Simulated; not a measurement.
# Mg3Sb2, r2SCAN: a self-consistent calculation at fixed positions

Program: an electronic-structure code (development build), plane waves with its own PAW datasets. The cell is strained, with displaced atoms. It was generated, and needn't be a real material.

## Input

Lengths are in Å, energies in eV and positions fractional. Keys for the starting density, mixing and convergence are left out.

```yaml
crystal:
  lattice:
    - [4.43308, -0.029144, 0.039943]
    - [-2.241779, 3.984124, -0.007466]
    - [0.063149, 0.02283, 6.966577]
  atoms:
    - { symbol: Mg, position: [0.314598, 0.680086, 0.610889] }
    - { symbol: Mg, position: [0.619813, 0.363707, 0.367072] }
    - { symbol: Sb, position: [0.290307, 0.665311, 0.237385] }
    - { symbol: Sb, position: [0.715508, 0.42468, 0.786137] }
    - { symbol: Mg, position: [0.917298, 0.972255, 0.980785] }
kpoints:
  mp_grid: { grid: [5, 5, 3], shift: [0.5, 0.0, 0.5] }
magnetization:
  spin_polarized: false
scf:
  occupations: { method: fermi_dirac, width: 0.0424 }
  lower_state_search: "off"
hamiltonian:
  pseudopotentials: { kind: paw }
  xc: r2scan
basis:
  ecutwfc: 500
```

## Result

- Free energy: -18779.0979 eV per cell, -3755.8196 eV per atom (its zero depends on the PAW datasets)
- Energy extrapolated to zero smearing: -18779.0979 eV per cell
- Valence electrons: 60
- k-points at the start of the run: 38
- Spin: not polarised

Electrons near each atom are the smooth valence density's integral over a sphere (radii in Å: Mg 1.40, Sb 1.40). The spheres may overlap, only waves up to 11 Å⁻¹ are summed, and the values aren't ionic charges.

| Atom | Electrons |
|---|---|
| Mg 1 | 9.07 |
| Mg 2 | 9.01 |
| Sb 3 | 13.40 |
| Sb 4 | 13.38 |
| Mg 5 | 8.81 |

Long-wave Fourier components of the smooth valence density, as its integral over the cell times exp(-iG·r), in electrons:

| h k l | d, Å | Re | Im |
|---|---|---|---|
| 0 0 1 | 6.966 | -0.01 | -0.12 |
| 0 1 0 | 3.969 | -16.2 | 7.05 |
| 1 -1 0 | 3.892 | -8.57 | -2.14 |
| 1 0 0 | 3.849 | -7.05 | 2.15 |
| 0 0 2 | 3.483 | -11.1 | 4.77 |
| 0 1 1 | 3.458 | 15.0 | -1.60 |
| 0 1 -1 | 3.439 | 6.33 | 0.70 |
| 1 -1 1 | 3.416 | 16.8 | 4.03 |
| 1 0 1 | 3.396 | 0.34 | 10.3 |
| 1 -1 -1 | 3.379 | 2.88 | -0.80 |
| 1 0 -1 | 3.342 | 22.5 | 3.55 |
| 0 1 2 | 2.627 | 29.7 | -3.16 |
| 1 -1 2 | 2.612 | 27.6 | 10.6 |
| 0 1 -2 | 2.609 | 3.24 | 1.65 |

This state isn't known to be the ground state.
